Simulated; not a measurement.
# O7Ca3Mn2, PBE: a self-consistent calculation at fixed positions

Program: an electronic-structure code (development build), plane waves with its own PAW datasets. The cell is strained, with displaced atoms. It was generated, and needn't be a real material.

## Input

Lengths are in Å, energies in eV and positions fractional. Keys for the starting density, mixing and convergence are left out.

```yaml
crystal:
  lattice:
    - [-0.022252, 3.728005, -0.017707]
    - [3.734232, -0.022252, 0.016538]
    - [1.812387, 1.899561, -9.652724]
  atoms:
    - { symbol: O, position: [0.015426, 0.003, 0.00311] }
    - { symbol: Ca, position: [0.293805, 0.335331, 0.37675] }
    - { symbol: Ca, position: [0.677939, 0.695348, 0.630319] }
    - { symbol: O, position: [0.582195, 0.078352, 0.828297] }
    - { symbol: O, position: [0.077852, 0.603796, 0.825891] }
    - { symbol: O, position: [0.407392, 0.913556, 0.174081] }
    - { symbol: O, position: [0.913093, 0.398356, 0.174246] }
    - { symbol: Mn, position: [0.097857, 0.107057, 0.80327] }
    - { symbol: Mn, position: [0.894675, 0.900188, 0.196287] }
    - { symbol: O, position: [0.196497, 0.203653, 0.605578] }
    - { symbol: O, position: [0.791788, 0.806616, 0.404932] }
    - { symbol: Ca, position: [0.513971, 0.510151, 0.992919] }
kpoints:
  mp_grid: { grid: [5, 5, 2], shift: [0.5, 0.5, 0.0] }
magnetization:
  spin_polarized: false
scf:
  occupations: { method: fermi_dirac }
  lower_state_search: "off"
hamiltonian:
  pseudopotentials: { kind: paw }
  xc: pbe
basis:
  ecutwfc: 420
```

## Result

- Free energy: -17228.7428 eV per cell, -1435.7286 eV per atom (its zero depends on the PAW datasets)
- Energy extrapolated to zero smearing: -17228.5140 eV per cell
- Valence electrons: 102
- k-points at the start of the run: 26
- Spin: not polarised

Electrons near each atom are the smooth valence density's integral over a sphere (radii in Å: O 0.95, Ca 1.40, Mn 1.40). The spheres may overlap, only waves up to 11 Å⁻¹ are summed, and the values aren't ionic charges.

| Atom | Electrons |
|---|---|
| O 1 | 5.70 |
| Ca 2 | 8.51 |
| Ca 3 | 8.55 |
| O 4 | 5.73 |
| O 5 | 5.74 |
| O 6 | 5.71 |
| O 7 | 5.71 |
| Mn 8 | 16.07 |
| Mn 9 | 16.04 |
| O 10 | 5.66 |
| O 11 | 5.64 |
| Ca 12 | 8.55 |

Long-wave Fourier components of the smooth valence density, as its integral over the cell times exp(-iG·r), in electrons:

| h k l | d, Å | Re | Im |
|---|---|---|---|
| 0 0 1 | 9.652 | 13.0 | 0.86 |
| 0 0 2 | 4.826 | -16.1 | 0.32 |
| 0 1 0 | 3.672 | 14.9 | 0.64 |
| 1 0 1 | 3.667 | 14.8 | -0.17 |
| 0 1 1 | 3.660 | 15.3 | 0.08 |
| 1 0 0 | 3.654 | 15.2 | 0.20 |
| 0 1 -1 | 3.242 | -3.07 | -0.08 |
| 1 0 2 | 3.239 | -3.81 | -0.06 |
| 0 0 3 | 3.217 | -14.3 | -0.22 |
| 0 1 2 | 3.217 | -4.38 | -1.09 |
| 1 0 -1 | 3.212 | -4.07 | 0.97 |
| 0 1 -2 | 2.696 | -20.3 | 1.77 |
| 1 0 3 | 2.695 | -21.0 | -2.28 |
| 0 1 3 | 2.672 | -21.3 | 0.03 |

This state isn't known to be the ground state.
